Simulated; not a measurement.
# Cs2Se6Sc2Zn2, a composed functional: a self-consistent calculation at fixed positions

Program: an electronic-structure code (development build), plane waves with its own PAW datasets. The cell is a known structure type with other elements put in, then strained and with its atoms displaced. It was generated, and needn't be a real material.

## Input

Lengths are in Å, energies in eV and positions fractional. Keys for the starting density, mixing and convergence are left out.

```yaml
crystal:
  lattice:
    - [4.126514, 0.014006, 0.008287]
    - [2.036629, -7.691816, 0.033105]
    - [-0.021886, 0.04023, -10.900199]
  atoms:
    - { symbol: Cs, position: [0.740038, 0.520649, 0.742386] }
    - { symbol: Cs, position: [0.269863, 0.480823, 0.250753] }
    - { symbol: Se, position: [0.053971, 0.887629, 0.74755] }
    - { symbol: Se, position: [0.956918, 0.106358, 0.253421] }
    - { symbol: Sc, position: [0.008379, 0.998365, 0.997634] }
    - { symbol: Sc, position: [0.002627, 0.993934, 0.500115] }
    - { symbol: Se, position: [0.378231, 0.238667, 0.941977] }
    - { symbol: Se, position: [0.614362, 0.758936, 0.437335] }
    - { symbol: Se, position: [0.617496, 0.766426, 0.057136] }
    - { symbol: Se, position: [0.375207, 0.243086, 0.557735] }
    - { symbol: Zn, position: [0.455671, 0.081563, 0.751945] }
    - { symbol: Zn, position: [0.547425, 0.917735, 0.244262] }
kpoints:
  mp_grid: { grid: [5, 3, 2], shift: [0.0, 0.5, 0.0] }
magnetization:
  spin_polarized: false
scf:
  occupations: { method: fermi_dirac, width: 0.0122 }
  lower_state_search: "off"
hamiltonian:
  pseudopotentials: { kind: paw }
  xc: { exchange: r2scan, correlation: pbe }
basis:
  ecutwfc: 500
```

## Result

- Free energy: -55186.8480 eV per cell, -4598.9040 eV per atom (its zero depends on the PAW datasets)
- Energy extrapolated to zero smearing: -55186.8480 eV per cell
- Valence electrons: 160
- k-points at the start of the run: 16
- Spin: not polarised

Electrons near each atom are the smooth valence density's integral over a sphere (radii in Å: Cs 1.40, Se 1.40, Sc 1.40, Zn 1.40). The spheres may overlap, only waves up to 11 Å⁻¹ are summed, and the values aren't ionic charges.

| Atom | Electrons |
|---|---|
| Cs 1 | 6.70 |
| Cs 2 | 6.70 |
| Se 3 | 15.16 |
| Se 4 | 15.16 |
| Sc 5 | 9.18 |
| Sc 6 | 9.19 |
| Se 7 | 15.13 |
| Se 8 | 15.13 |
| Se 9 | 15.16 |
| Se 10 | 15.10 |
| Zn 11 | 11.32 |
| Zn 12 | 11.39 |

Long-wave Fourier components of the smooth valence density, as its integral over the cell times exp(-iG·r), in electrons:

| h k l | d, Å | Re | Im |
|---|---|---|---|
| 0 0 1 | 10.900 | -0.27 | -0.21 |
| 0 1 0 | 7.699 | 51.6 | 0.94 |
| 0 1 -1 | 6.311 | -10.2 | 0.48 |
| 0 1 1 | 6.266 | 13.0 | -0.37 |
| 0 0 2 | 5.450 | -2.03 | 0.15 |
| 0 1 -2 | 4.464 | -9.19 | -0.86 |
| 0 1 2 | 4.433 | -8.31 | -0.31 |
| 1 0 0 | 3.993 | -17.2 | -2.01 |
| 1 1 0 | 3.979 | -17.6 | -0.82 |
| 0 2 0 | 3.849 | -11.9 | 1.97 |
| 1 0 -1 | 3.751 | -17.4 | -0.53 |
| 1 0 1 | 3.747 | 15.5 | 0.61 |
| 1 1 -1 | 3.745 | 15.6 | 0.06 |
| 1 1 1 | 3.731 | -18.7 | 0.10 |

This state isn't known to be the ground state.
